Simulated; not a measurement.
# AgSb2F12, r2SCAN: a self-consistent calculation at fixed positions

Program: an electronic-structure code (development build), plane waves with its own PAW datasets. The cell is strained, with displaced atoms. It was generated, and needn't be a real material.

## Input

Lengths are in Å, energies in eV and positions fractional. Keys for the starting density, mixing and convergence are left out.

```yaml
crystal:
  lattice:
    - [5.21614, -0.008357, -0.000961]
    - [2.273966, 4.951097, -0.003849]
    - [0.144679, 2.293299, 8.475583]
  atoms:
    - { symbol: Ag, position: [0.507745, 0.519153, 0.485452] }
    - { symbol: Sb, position: [0.735517, 0.994678, 0.220742] }
    - { symbol: Sb, position: [0.25808, 0.995318, 0.759868] }
    - { symbol: F, position: [0.361474, 0.223763, 0.217043] }
    - { symbol: F, position: [0.64021, 0.769624, 0.774453] }
    - { symbol: F, position: [0.763203, 0.234827, 0.356318] }
    - { symbol: F, position: [0.249717, 0.730712, 0.620571] }
    - { symbol: F, position: [0.693464, 0.790821, 0.116181] }
    - { symbol: F, position: [0.29712, 0.248153, 0.861237] }
    - { symbol: F, position: [0.785604, 0.230893, 0.063354] }
    - { symbol: F, position: [0.210574, 0.785009, 0.954824] }
    - { symbol: F, position: [0.650916, 0.800116, 0.43835] }
    - { symbol: F, position: [0.253509, 0.254131, 0.564586] }
    - { symbol: F, position: [0.096917, 0.809629, 0.283587] }
    - { symbol: F, position: [0.856671, 0.199058, 0.707953] }
kpoints:
  mp_grid: { grid: [4, 4, 2], shift: [0.0, 0.5, 0.5] }
magnetization:
  spin_polarized: false
scf:
  occupations: { method: fermi_dirac }
  lower_state_search: "off"
hamiltonian:
  pseudopotentials: { kind: paw }
  xc: r2scan
basis:
  ecutwfc: 500
```

## Result

- Free energy: -30315.5458 eV per cell, -2021.0364 eV per atom (its zero depends on the PAW datasets)
- Energy extrapolated to zero smearing: -30315.4836 eV per cell
- Valence electrons: 133
- k-points at the start of the run: 16
- Spin: not polarised

Electrons near each atom are the smooth valence density's integral over a sphere (radii in Å: Ag 1.40, Sb 1.40, F 0.96). The spheres may overlap, only waves up to 11 Å⁻¹ are summed, and the values aren't ionic charges.

| Atom | Electrons |
|---|---|
| Ag 1 | 18.09 |
| Sb 2 | 15.46 |
| Sb 3 | 14.06 |
| F 4 | 6.80 |
| F 5 | 6.77 |
| F 6 | 6.75 |
| F 7 | 6.74 |
| F 8 | 6.90 |
| F 9 | 6.75 |
| F 10 | 6.86 |
| F 11 | 6.73 |
| F 12 | 6.77 |
| F 13 | 6.75 |
| F 14 | 6.87 |
| F 15 | 6.75 |

Long-wave Fourier components of the smooth valence density, as the integral over the cell of the density times exp(-iG·r), in electrons:

| h k l | d, Å | Re | Im |
|---|---|---|---|
| 0 0 1 | 8.477 | -14.4 | -2.03 |
| 0 1 0 | 4.784 | 18.7 | 1.67 |
| 0 1 1 | 4.726 | 18.9 | -3.38 |
| 1 0 0 | 4.721 | -20.5 | 0.82 |
| 1 1 0 | 4.431 | 14.3 | -1.56 |
| 1 0 -1 | 4.306 | -15.3 | 0.38 |
| 0 0 2 | 4.239 | -11.6 | -2.46 |
| 1 1 1 | 4.194 | 15.8 | 3.20 |
| 1 0 1 | 3.965 | 42.4 | 3.12 |
| 0 1 -1 | 3.767 | 17.9 | 0.33 |
| 1 1 -1 | 3.705 | -40.1 | 6.21 |
| 0 1 2 | 3.684 | -37.1 | 1.15 |
| 1 1 2 | 3.323 | 18.7 | -2.19 |
| 1 0 -2 | 3.318 | -16.7 | 1.89 |

This state isn't known to be the ground state.
